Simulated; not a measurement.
# Fe2Zr6, a composed functional: a self-consistent calculation at fixed positions

Program: an electronic-structure code (development build), plane waves with its own PAW datasets. The cell is strained, with displaced atoms. It was generated, and needn't be a real material.

## Input

Lengths are in Å, energies in eV and positions fractional. Keys for the starting density, mixing and convergence are left out.

```yaml
crystal:
  lattice:
    - [3.4413, -0.074485, -0.125425]
    - [1.843625, -5.527138, -0.063423]
    - [0.333297, -0.001144, -8.922241]
  atoms:
    - { symbol: Fe, position: [0.796705, 0.444811, 0.750904] }
    - { symbol: Fe, position: [0.267877, 0.499208, 0.247229] }
    - { symbol: Zr, position: [0.409591, 0.101232, 0.740342] }
    - { symbol: Zr, position: [0.602488, 0.862231, 0.244602] }
    - { symbol: Zr, position: [0.159986, 0.732422, 0.921091] }
    - { symbol: Zr, position: [0.809663, 0.284069, 0.439134] }
    - { symbol: Zr, position: [0.878076, 0.282952, 0.034155] }
    - { symbol: Zr, position: [0.118785, 0.735066, 0.566759] }
kpoints:
  mp_grid: { grid: [6, 4, 2], shift: [0.0, 0.0, 0.0] }
magnetization:
  spin_polarized: false
scf:
  occupations: { method: fermi_dirac, width: 0.0435 }
  lower_state_search: "off"
hamiltonian:
  pseudopotentials: { kind: paw }
  xc: { exchange: { slater: 0.64, rpbe: 0.36 }, correlation: pbe }
basis:
  ecutwfc: 420
```

## Result

- Free energy: -33388.8485 eV per cell, -4173.6061 eV per atom (its zero depends on the PAW datasets)
- Energy extrapolated to zero smearing: -33388.8098 eV per cell
- Valence electrons: 104
- k-points at the start of the run: 28
- Spin: not polarised

Electrons near each atom are the smooth valence density's integral over a sphere (radii in Å: Fe 1.40, Zr 1.40). The spheres may overlap, only waves up to 11 Å⁻¹ are summed, and the values aren't ionic charges.

| Atom | Electrons |
|---|---|
| Fe 1 | 15.92 |
| Fe 2 | 15.77 |
| Zr 3 | 10.22 |
| Zr 4 | 9.94 |
| Zr 5 | 10.03 |
| Zr 6 | 10.00 |
| Zr 7 | 10.00 |
| Zr 8 | 10.00 |

Long-wave Fourier components of the smooth valence density, as its integral over the cell times exp(-iG·r), in electrons:

| h k l | d, Å | Re | Im |
|---|---|---|---|
| 0 0 1 | 8.904 | 0.23 | 3.25 |
| 0 1 0 | 5.486 | -20.1 | -3.07 |
| 0 1 -1 | 4.675 | -4.49 | -2.73 |
| 0 1 1 | 4.666 | 3.13 | 2.27 |
| 0 0 2 | 4.452 | -20.1 | 1.24 |
| 0 1 -2 | 3.461 | 9.70 | 1.77 |
| 0 1 2 | 3.453 | 12.0 | -0.80 |
| 1 1 0 | 3.317 | 7.04 | -0.95 |
| 1 0 0 | 3.235 | 6.70 | 0.56 |
| 1 1 1 | 3.183 | 14.9 | -2.62 |
| 1 0 1 | 3.111 | -7.55 | 4.36 |
| 1 1 -1 | 3.039 | -15.8 | -3.24 |
| 1 0 -1 | 2.974 | 9.92 | -7.49 |
| 0 0 3 | 2.968 | 0.64 | 2.51 |

This state isn't known to be the ground state.
